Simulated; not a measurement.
# F6YCs2Na, PBEsol: a self-consistent calculation at fixed positions

Program: an electronic-structure code (development build), plane waves with its own PAW datasets. The cell is a known structure type with other elements put in, at an estimated volume, with no exact symmetry. It was generated, and needn't be a real material.

## Input

Lengths are in Å, energies in eV and positions fractional. Keys for the starting density, mixing and convergence are left out.

```yaml
crystal:
  lattice:
    - [-0.01683834, 4.47733218, 4.69177014]
    - [4.39026893, 0.02230838, 4.65262241]
    - [4.41172391, 4.45964044, 0.0008534]
  atoms:
    - { symbol: F, position: [0.769872, 0.267414, 0.247864] }
    - { symbol: F, position: [0.255464, 0.783619, 0.199713] }
    - { symbol: F, position: [0.245583, 0.735673, 0.755539] }
    - { symbol: F, position: [0.744345, 0.254684, 0.752047] }
    - { symbol: F, position: [0.277448, 0.267473, 0.7323] }
    - { symbol: F, position: [0.752145, 0.728494, 0.294169] }
    - { symbol: "Y", position: [0.005244, 0.004254, 0.998932] }
    - { symbol: Cs, position: [0.217876, 0.241651, 0.272316] }
    - { symbol: Cs, position: [0.760471, 0.745731, 0.761511] }
    - { symbol: Na, position: [0.521418, 0.464403, 0.494526] }
kpoints:
  mp_grid: { grid: [4, 4, 4], shift: [0.0, 0.5, 0.0] }
magnetization:
  spin_polarized: false
scf:
  occupations: { method: gaussian, width: 0.0806 }
  lower_state_search: "off"
hamiltonian:
  pseudopotentials: { kind: paw }
  xc: pbesol
basis:
  ecutwfc: 420
```

## Result

- Free energy: -21260.5358 eV per cell, -2126.0536 eV per atom (its zero depends on the PAW datasets)
- Energy extrapolated to zero smearing: -21260.5358 eV per cell
- Valence electrons: 80
- k-points at the start of the run: 32
- Spin: not polarised

Electrons near each atom are the smooth valence density's integral over a sphere (radii in Å: F 0.96, Y 1.40, Cs 1.40, Na 1.40). The spheres may overlap, only waves up to 11 Å⁻¹ are summed, and the values aren't ionic charges.

| Atom | Electrons |
|---|---|
| F 1 | 6.71 |
| F 2 | 6.73 |
| F 3 | 6.67 |
| F 4 | 6.69 |
| F 5 | 6.67 |
| F 6 | 6.66 |
| Y 7 | 8.94 |
| Cs 8 | 6.70 |
| Cs 9 | 6.70 |
| Na 10 | 8.75 |

Long-wave Fourier components of the smooth valence density, as its integral over the cell times exp(-iG·r), in electrons:

| h k l | d, Å | Re | Im |
|---|---|---|---|
| 1 0 0 | 5.234 | 1.27 | 0.96 |
| 1 1 1 | 5.208 | -2.80 | -1.15 |
| 0 0 1 | 5.207 | -0.40 | 0.42 |
| 0 1 0 | 5.175 | -1.33 | -2.12 |
| 1 1 0 | 4.671 | 17.1 | -2.19 |
| 1 0 1 | 4.457 | 17.2 | -5.50 |
| 0 1 1 | 4.409 | 16.9 | 2.23 |
| 2 1 1 | 3.239 | 7.76 | 1.11 |
| 1 0 -1 | 3.220 | 7.70 | -1.35 |
| 0 1 -1 | 3.211 | 8.95 | 4.05 |
| 1 2 1 | 3.193 | 7.78 | 3.74 |
| 1 1 2 | 3.136 | 7.37 | -3.74 |
| 1 -1 0 | 3.133 | 7.05 | -4.38 |
| 2 1 0 | 2.803 | 0.89 | -0.96 |

This state isn't known to be the ground state.
